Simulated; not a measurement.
# YNaS2, a composed functional: a self-consistent calculation at fixed positions

Program: an electronic-structure code (development build), plane waves with its own PAW datasets. The cell is strained, with displaced atoms. It was generated, and needn't be a real material.

## Input

Lengths are in Å, energies in eV and positions fractional. Keys for the starting density, mixing and convergence are left out.

```yaml
crystal:
  lattice:
    - [3.813866, 0.005338, -0.001413]
    - [-1.90231, 3.311901, 0.009063]
    - [-1.907754, 1.118323, 6.448964]
  atoms:
    - { symbol: "Y", position: [0.482609, 0.465, 0.488186] }
    - { symbol: Na, position: [0.0152, 0.983585, 0.982232] }
    - { symbol: S, position: [0.229723, 0.721135, 0.727624] }
    - { symbol: S, position: [0.769486, 0.221563, 0.283671] }
kpoints:
  mp_grid: { grid: [6, 6, 3], shift: [0.0, 0.0, 0.0] }
magnetization:
  spin_polarized: false
scf:
  occupations: { method: tetrahedron }
  lower_state_search: "off"
hamiltonian:
  pseudopotentials: { kind: paw }
  xc: { exchange: { slater: 0.66, rpw86: 0.34 }, correlation: lda }
basis:
  ecutwfc: 420
```

## Result

- Free energy: -7078.5370 eV per cell, -1769.6342 eV per atom (its zero depends on the PAW datasets)
- Valence electrons: 32
- k-points at the start of the run: 56
- Spin: not polarised

Electrons near each atom are the smooth valence density's integral over a sphere (radii in Å: Y 1.40, Na 1.40, S 1.32). The spheres may overlap, only waves up to 11 Å⁻¹ are summed, and the values aren't ionic charges.

| Atom | Electrons |
|---|---|
| Y 1 | 9.07 |
| Na 2 | 8.34 |
| S 3 | 5.49 |
| S 4 | 5.55 |

Long-wave Fourier components of the smooth valence density, as its integral over the cell times exp(-iG·r), in electrons:

| h k l | d, Å | Re | Im |
|---|---|---|---|
| 0 0 1 | 6.445 | -2.62 | 0.35 |
| 0 1 0 | 3.264 | 1.23 | -0.56 |
| 1 0 0 | 3.263 | 1.93 | -1.29 |
| 1 -1 -1 | 3.256 | 1.24 | -1.10 |
| 0 0 2 | 3.223 | 6.63 | 2.79 |
| 0 1 1 | 3.140 | 6.20 | 2.23 |
| 1 0 -1 | 3.130 | 6.31 | -1.43 |
| 1 -1 0 | 3.122 | 6.42 | -0.92 |
| 1 0 1 | 2.733 | 15.4 | 0.80 |
| 1 -1 -2 | 2.731 | 14.8 | -4.28 |
| 0 1 -1 | 2.727 | 15.4 | 1.59 |
| 0 1 2 | 2.523 | 3.23 | 0.60 |
| 1 0 -2 | 2.512 | 2.51 | -1.71 |
| 1 -1 1 | 2.507 | 3.04 | -0.62 |

This state isn't known to be the ground state.
